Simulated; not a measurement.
# C8Sc6Ir2, PBE: a self-consistent calculation at fixed positions

Program: an electronic-structure code (development build), plane waves with its own PAW datasets. The cell is strained, with displaced atoms. It was generated, and needn't be a real material.

## Input

Lengths are in Å, energies in eV and positions fractional. Keys for the starting density, mixing and convergence are left out.

```yaml
crystal:
  lattice:
    - [5.901237, -0.035825, -0.069088]
    - [2.989776, -6.292865, 0.017576]
    - [1.628705, 0.036498, -5.425]
  atoms:
    - { symbol: C, position: [0.292385, 0.270213, 0.927108] }
    - { symbol: C, position: [0.452893, 0.257235, 0.083165] }
    - { symbol: C, position: [0.67043, 0.73793, 0.078278] }
    - { symbol: C, position: [0.568017, 0.757575, 0.90595] }
    - { symbol: C, position: [0.024596, 0.77035, 0.423387] }
    - { symbol: C, position: [0.194094, 0.761181, 0.634062] }
    - { symbol: C, position: [0.942556, 0.252991, 0.570869] }
    - { symbol: C, position: [0.789263, 0.253348, 0.41959] }
    - { symbol: Sc, position: [0.19536, 0.600308, 0.016097] }
    - { symbol: Sc, position: [0.803858, 0.382045, 0.045236] }
    - { symbol: Sc, position: [0.309839, 0.383489, 0.491085] }
    - { symbol: Sc, position: [0.710496, 0.61693, 0.508827] }
    - { symbol: Sc, position: [0.823463, 0.98311, 0.727353] }
    - { symbol: Sc, position: [0.284712, 0.972515, 0.206204] }
    - { symbol: Ir, position: [0.31342, 0.986636, 0.720398] }
    - { symbol: Ir, position: [0.72613, 0.006824, 0.297796] }
kpoints:
  mp_grid: { grid: [4, 3, 4], shift: [0.0, 0.5, 0.0] }
magnetization:
  spin_polarized: false
scf:
  occupations: { method: fermi_dirac }
  lower_state_search: "off"
hamiltonian:
  pseudopotentials: { kind: paw }
  xc: pbe
basis:
  ecutwfc: 420
```

## Result

- Free energy: -38696.5934 eV per cell, -2418.5371 eV per atom (its zero depends on the PAW datasets)
- Energy extrapolated to zero smearing: -38696.5113 eV per cell
- Valence electrons: 132
- k-points at the start of the run: 26
- Spin: not polarised

Electrons near each atom are the smooth valence density's integral over a sphere (radii in Å: C 1.06, Sc 1.40, Ir 1.40). The spheres may overlap, only waves up to 11 Å⁻¹ are summed, and the values aren't ionic charges.

| Atom | Electrons |
|---|---|
| C 1 | 4.02 |
| C 2 | 4.03 |
| C 3 | 4.42 |
| C 4 | 4.52 |
| C 5 | 3.89 |
| C 6 | 3.86 |
| C 7 | 4.02 |
| C 8 | 4.17 |
| Sc 9 | 9.80 |
| Sc 10 | 9.75 |
| Sc 11 | 9.68 |
| Sc 12 | 9.79 |
| Sc 13 | 10.23 |
| Sc 14 | 9.97 |
| Ir 15 | 16.17 |
| Ir 16 | 16.22 |

Long-wave Fourier components of the smooth valence density, as its integral over the cell times exp(-iG·r), in electrons:

| h k l | d, Å | Re | Im |
|---|---|---|---|
| 0 1 0 | 6.274 | 19.7 | 2.47 |
| 0 0 1 | 5.405 | -5.64 | -1.87 |
| 1 1 0 | 5.170 | -4.14 | 0.77 |
| 1 0 0 | 5.106 | -5.30 | 1.47 |
| 1 0 1 | 4.367 | 11.4 | -4.90 |
| 1 1 1 | 4.364 | 11.6 | -4.90 |
| 0 1 -1 | 4.130 | -2.02 | -2.80 |
| 0 1 1 | 4.061 | -10.3 | 3.18 |
| 1 2 0 | 3.385 | 1.81 | -2.43 |
| 1 -1 0 | 3.331 | -5.09 | 0.38 |
| 1 1 -1 | 3.319 | -9.88 | -3.86 |
| 1 0 -1 | 3.284 | -13.7 | -7.19 |
| 0 2 0 | 3.137 | 17.7 | 6.70 |
| 1 -1 1 | 3.113 | -7.51 | 2.93 |

This state isn't known to be the ground state.
